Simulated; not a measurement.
# Se8La4Cu4, r2SCAN: a self-consistent calculation at fixed positions

Program: an electronic-structure code (development build), plane waves with its own PAW datasets. The cell is a slab in vacuum. It was generated, and needn't be a real material.

## Input

Lengths are in Å, energies in eV and positions fractional. Keys for the starting density, mixing and convergence are left out.

```yaml
crystal:
  lattice:
    - [7.430963, 0.0, 0.0]
    - [-0.063218, 7.077949, 0.0]
    - [0.0, 0.0, 22.52091862]
  atoms:
    - { symbol: Se, position: [0.274036, 0.959333, 0.46620119] }
    - { symbol: Se, position: [0.779645, 0.471008, 0.40493081] }
    - { symbol: Se, position: [0.742154, 0.978579, 0.41823598] }
    - { symbol: Se, position: [0.251913, 0.423722, 0.47063713] }
    - { symbol: La, position: [0.046319, 0.185052, 0.37742688] }
    - { symbol: La, position: [0.544487, 0.248484, 0.49295634] }
    - { symbol: La, position: [0.953175, 0.742426, 0.49712735] }
    - { symbol: La, position: [0.450949, 0.681318, 0.38144839] }
    - { symbol: Se, position: [0.390798, 0.152963, 0.62257312] }
    - { symbol: Se, position: [0.901748, 0.117321, 0.55403719] }
    - { symbol: Se, position: [0.602495, 0.647616, 0.55284061] }
    - { symbol: Se, position: [0.136573, 0.674116, 0.61861234] }
    - { symbol: Cu, position: [0.645563, 0.946819, 0.59924153] }
    - { symbol: Cu, position: [0.159022, 0.38442, 0.56750519] }
    - { symbol: Cu, position: [0.33857, 0.833686, 0.56384072] }
    - { symbol: Cu, position: [0.830814, 0.447788, 0.60451835] }
kpoints:
  mp_grid: { grid: [3, 3, 1], shift: [0.5, 0.0, 0.0] }
magnetization:
  spin_polarized: false
scf:
  occupations: { method: fermi_dirac }
  lower_state_search: "off"
hamiltonian:
  pseudopotentials: { kind: paw }
  xc: r2scan
efield:
  axis: 3
  dipole_correction: true
basis:
  ecutwfc: 500
```

## Result

- Free energy: -95423.3747 eV per cell, -5963.9609 eV per atom (its zero depends on the PAW datasets)
- Energy extrapolated to zero smearing: -95423.2114 eV per cell
- Valence electrons: 248
- k-points at the start of the run: 5
- Spin: not polarised

Electrons near each atom are the smooth valence density's integral over a sphere (radii in Å: Se 1.40, La 1.40, Cu 1.40). The spheres may overlap, only waves up to 11 Å⁻¹ are summed, and the values aren't ionic charges.

| Atom | Electrons |
|---|---|
| Se 1 | 15.22 |
| Se 2 | 15.15 |
| Se 3 | 15.18 |
| Se 4 | 15.35 |
| La 5 | 8.14 |
| La 6 | 8.30 |
| La 7 | 8.20 |
| La 8 | 8.11 |
| Se 9 | 14.94 |
| Se 10 | 15.08 |
| Se 11 | 15.20 |
| Se 12 | 15.09 |
| Cu 13 | 18.48 |
| Cu 14 | 18.56 |
| Cu 15 | 18.74 |
| Cu 16 | 18.18 |

Long-wave Fourier components of the smooth valence density, as its integral over the cell times exp(-iG·r), in electrons:

| h k l | d, Å | Re | Im |
|---|---|---|---|
| 0 0 1 | 22.521 | -213 | 31.7 |
| 0 0 2 | 11.261 | 125 | -52.2 |
| 0 0 3 | 7.507 | -24.6 | 54.2 |
| 1 0 0 | 7.431 | -3.95 | -3.88 |
| 0 1 0 | 7.078 | 0.15 | 2.72 |
| 1 0 1 | 7.056 | 12.8 | 2.28 |
| 1 0 -1 | 7.056 | -5.59 | 7.62 |
| 0 1 1 | 6.752 | -4.24 | -2.81 |
| 0 1 -1 | 6.752 | 2.74 | -2.96 |
| 1 0 2 | 6.202 | -16.4 | -5.49 |
| 1 0 -2 | 6.202 | 10.7 | -12.5 |
| 0 1 2 | 5.992 | 8.57 | 3.78 |
| 0 1 -2 | 5.992 | -4.14 | 2.16 |
| 0 0 4 | 5.630 | -50.6 | -38.0 |

This state isn't known to be the ground state.
